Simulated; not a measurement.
# O8Ir2Hg2, a composed functional: a self-consistent calculation at fixed positions

Program: an electronic-structure code (development build), plane waves with its own PAW datasets. The cell is a known structure type with other elements put in, then strained and with its atoms displaced. It was generated, and needn't be a real material.

## Input

Lengths are in Å, energies in eV and positions fractional. Keys for the starting density, mixing and convergence are left out.

```yaml
crystal:
  lattice:
    - [-0.018832, 5.696103, -0.012614]
    - [5.483552, -2.865595, -0.009649]
    - [1.908934, 0.003862, -4.605829]
  atoms:
    - { symbol: O, position: [0.188469, 0.198091, 0.981516] }
    - { symbol: O, position: [0.990664, 0.808605, 0.499588] }
    - { symbol: O, position: [0.846165, 0.822506, 0.035242] }
    - { symbol: O, position: [0.006802, 0.183332, 0.453286] }
    - { symbol: O, position: [0.499681, 0.206691, 0.516958] }
    - { symbol: O, position: [0.239451, 0.765996, 0.977101] }
    - { symbol: O, position: [0.530938, 0.774802, 0.480939] }
    - { symbol: O, position: [0.755732, 0.214639, 0.01715] }
    - { symbol: Ir, position: [0.188089, 0.9892, 0.752963] }
    - { symbol: Ir, position: [0.813486, 0.992574, 0.253633] }
    - { symbol: Hg, position: [0.521589, 0.505908, 0.028428] }
    - { symbol: Hg, position: [0.973065, 0.47197, 0.497544] }
kpoints:
  mp_grid: { grid: [4, 4, 4], shift: [0.5, 0.0, 0.0] }
magnetization:
  spin_polarized: false
scf:
  occupations: { method: gaussian, width: 0.0687 }
  lower_state_search: "off"
hamiltonian:
  pseudopotentials: { kind: paw }
  xc: { exchange: r2scan, correlation: pbe }
basis:
  ecutwfc: 500
```

## Result

- Free energy: -56075.0113 eV per cell, -4672.9176 eV per atom (its zero depends on the PAW datasets)
- Energy extrapolated to zero smearing: -56075.0045 eV per cell
- Valence electrons: 122
- k-points at the start of the run: 32
- Spin: not polarised

Electrons near each atom are the smooth valence density's integral over a sphere (radii in Å: O 0.95, Ir 1.40, Hg 1.40). The spheres may overlap, only waves up to 11 Å⁻¹ are summed, and the values aren't ionic charges.

| Atom | Electrons |
|---|---|
| O 1 | 5.78 |
| O 2 | 5.84 |
| O 3 | 5.97 |
| O 4 | 5.93 |
| O 5 | 5.80 |
| O 6 | 5.98 |
| O 7 | 5.94 |
| O 8 | 5.93 |
| Ir 9 | 17.72 |
| Ir 10 | 18.66 |
| Hg 11 | 18.70 |
| Hg 12 | 18.75 |

Long-wave Fourier components of the smooth valence density, as its integral over the cell times exp(-iG·r), in electrons:

| h k l | d, Å | Re | Im |
|---|---|---|---|
| 0 1 0 | 5.051 | 6.43 | -0.73 |
| 1 -1 0 | 4.978 | 13.5 | -2.14 |
| 1 0 0 | 4.945 | 15.8 | 5.44 |
| 0 0 1 | 4.600 | -0.30 | -5.00 |
| 0 1 1 | 4.333 | -0.71 | 4.67 |
| 1 0 1 | 3.747 | 1.10 | -2.06 |
| 1 -1 -1 | 3.744 | 2.27 | 3.36 |
| 1 -1 1 | 3.103 | 42.9 | -6.03 |
| 1 0 -1 | 3.085 | -41.3 | -2.61 |
| 1 -2 -1 | 2.936 | -43.6 | 4.21 |
| 1 1 1 | 2.924 | 42.4 | 1.59 |
| 1 -2 0 | 2.908 | 8.16 | -3.57 |
| 0 1 -1 | 2.891 | -0.42 | 0.36 |
| 1 1 0 | 2.889 | 11.3 | -3.94 |

This state isn't known to be the ground state.
